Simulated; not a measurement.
# Ba4OBi2, r2SCAN: a self-consistent calculation at fixed positions

Program: an electronic-structure code (development build), plane waves with its own PAW datasets. The cell is a known structure type with other elements put in, at an estimated volume. It was generated, and needn't be a real material.

## Input

Lengths are in Å, energies in eV and positions fractional. Keys for the starting density, mixing and convergence are left out.

```yaml
crystal:
  lattice:
    - [0.0, 5.212402, 0.0]
    - [5.212402, 0.0, 0.0]
    - [2.606201, 2.606201, -9.14208]
  atoms:
    - { symbol: Ba, position: [0.32751, 0.32751, 0.34498] }
    - { symbol: Ba, position: [0.67249, 0.67249, 0.65502] }
    - { symbol: O, position: [0.5, 0.5, 0.0] }
    - { symbol: Bi, position: [0.1368, 0.1368, 0.7264] }
    - { symbol: Bi, position: [0.8632, 0.8632, 0.2736] }
    - { symbol: Ba, position: [0.5, 0.0, 0.0] }
    - { symbol: Ba, position: [0.0, 0.5, 0.0] }
kpoints:
  mp_grid: { grid: [4, 4, 2], shift: [0.0, 0.0, 0.5] }
magnetization:
  spin_polarized: false
scf:
  occupations: { method: gaussian, width: 0.0198 }
  lower_state_search: "off"
hamiltonian:
  pseudopotentials: { kind: paw }
  xc: r2scan
basis:
  ecutwfc: 500
```

## Result

- Free energy: -49257.6945 eV per cell, -7036.8135 eV per atom (its zero depends on the PAW datasets)
- Energy extrapolated to zero smearing: -49257.6945 eV per cell
- Valence electrons: 76
- k-points at the start of the run: 10
- Spin: not polarised

Electrons near each atom are the smooth valence density's integral over a sphere (radii in Å: Ba 1.40, O 0.95, Bi 1.40). The spheres may overlap, only waves up to 11 Å⁻¹ are summed, and the values aren't ionic charges.

| Atom | Electrons |
|---|---|
| Ba 1 | 7.33 |
| Ba 2 | 7.33 |
| O 3 | 5.64 |
| Bi 4 | 13.03 |
| Bi 5 | 13.03 |
| Ba 6 | 7.43 |
| Ba 7 | 7.43 |

Long-wave Fourier components of the smooth valence density, as its integral over the cell times exp(-iG·r), in electrons:

| h k l | d, Å | Re | Im |
|---|---|---|---|
| 0 0 1 | 9.142 | 9.43 | 0.00 |
| 0 1 0 | 5.013 | 3.92 | 0.00 |
| 0 1 1 | 5.013 | 3.92 | 0.00 |
| 1 0 0 | 5.013 | 3.92 | 0.00 |
| 1 0 1 | 5.013 | 3.92 | 0.00 |
| 0 0 2 | 4.571 | -8.56 | 0.00 |
| 0 1 2 | 3.961 | -12.6 | 0.00 |
| 0 1 -1 | 3.961 | -12.6 | 0.00 |
| 1 0 2 | 3.961 | -12.6 | 0.00 |
| 1 0 -1 | 3.961 | -12.6 | 0.00 |
| 1 1 1 | 3.686 | 24.5 | 0.00 |
| 1 -1 0 | 3.686 | 24.5 | 0.00 |
| 1 1 0 | 3.418 | -10.9 | 0.00 |
| 1 1 2 | 3.418 | -10.9 | 0.00 |

This state isn't known to be the ground state.
